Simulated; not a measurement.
# Au2Sb2, PBE: a self-consistent calculation at fixed positions

Program: an electronic-structure code (development build), plane waves with its own PAW datasets. The cell is a known structure type with other elements put in, then strained and with its atoms displaced. It was generated, and needn't be a real material.

## Input

Lengths are in Å, energies in eV and positions fractional. Keys for the starting density, mixing and convergence are left out.

```yaml
crystal:
  lattice:
    - [2.133931, 3.641245, 0.00564]
    - [-2.032742, 3.582824, -0.021384]
    - [0.035805, -0.012044, 5.519086]
  atoms:
    - { symbol: Au, position: [0.011747, 0.970458, 0.033082] }
    - { symbol: Au, position: [0.011931, 0.033931, 0.47458] }
    - { symbol: Sb, position: [0.284014, 0.37755, 0.218787] }
    - { symbol: Sb, position: [0.582499, 0.659441, 0.74836] }
kpoints:
  mp_grid: { grid: [5, 5, 3], shift: [0.0, 0.5, 0.5] }
magnetization:
  spin_polarized: false
scf:
  occupations: { method: fermi_dirac }
  lower_state_search: "off"
hamiltonian:
  pseudopotentials: { kind: paw }
  xc: pbe
basis:
  ecutwfc: 420
```

## Result

- Free energy: -39265.4127 eV per cell, -9816.3532 eV per atom (its zero depends on the PAW datasets)
- Energy extrapolated to zero smearing: -39265.3936 eV per cell
- Valence electrons: 68
- k-points at the start of the run: 38
- Spin: not polarised

Electrons near each atom are the smooth valence density's integral over a sphere (radii in Å: Au 1.40, Sb 1.40). The spheres may overlap, only waves up to 11 Å⁻¹ are summed, and the values aren't ionic charges.

| Atom | Electrons |
|---|---|
| Au 1 | 18.36 |
| Au 2 | 18.20 |
| Sb 3 | 13.43 |
| Sb 4 | 13.20 |

Long-wave Fourier components of the smooth valence density, as its integral over the cell times exp(-iG·r), in electrons:

| h k l | d, Å | Re | Im |
|---|---|---|---|
| 0 0 1 | 5.519 | 2.13 | -5.69 |
| 1 0 0 | 3.653 | 16.0 | -6.95 |
| 1 1 0 | 3.611 | 21.4 | -3.83 |
| 0 1 0 | 3.565 | 13.5 | 1.14 |
| 1 0 1 | 3.059 | -13.8 | -12.0 |
| 1 0 -1 | 3.033 | 12.9 | 8.46 |
| 1 1 -1 | 3.028 | -16.7 | 5.37 |
| 1 1 1 | 3.015 | 15.4 | 6.96 |
| 0 1 -1 | 3.013 | 12.3 | 6.08 |
| 0 1 1 | 2.976 | -14.6 | 0.58 |
| 0 0 2 | 2.759 | 4.35 | -4.30 |
| 1 0 2 | 2.212 | 19.8 | 1.37 |
| 1 1 -2 | 2.197 | 14.6 | -0.48 |
| 0 1 -2 | 2.196 | 23.2 | -2.63 |

This state isn't known to be the ground state.
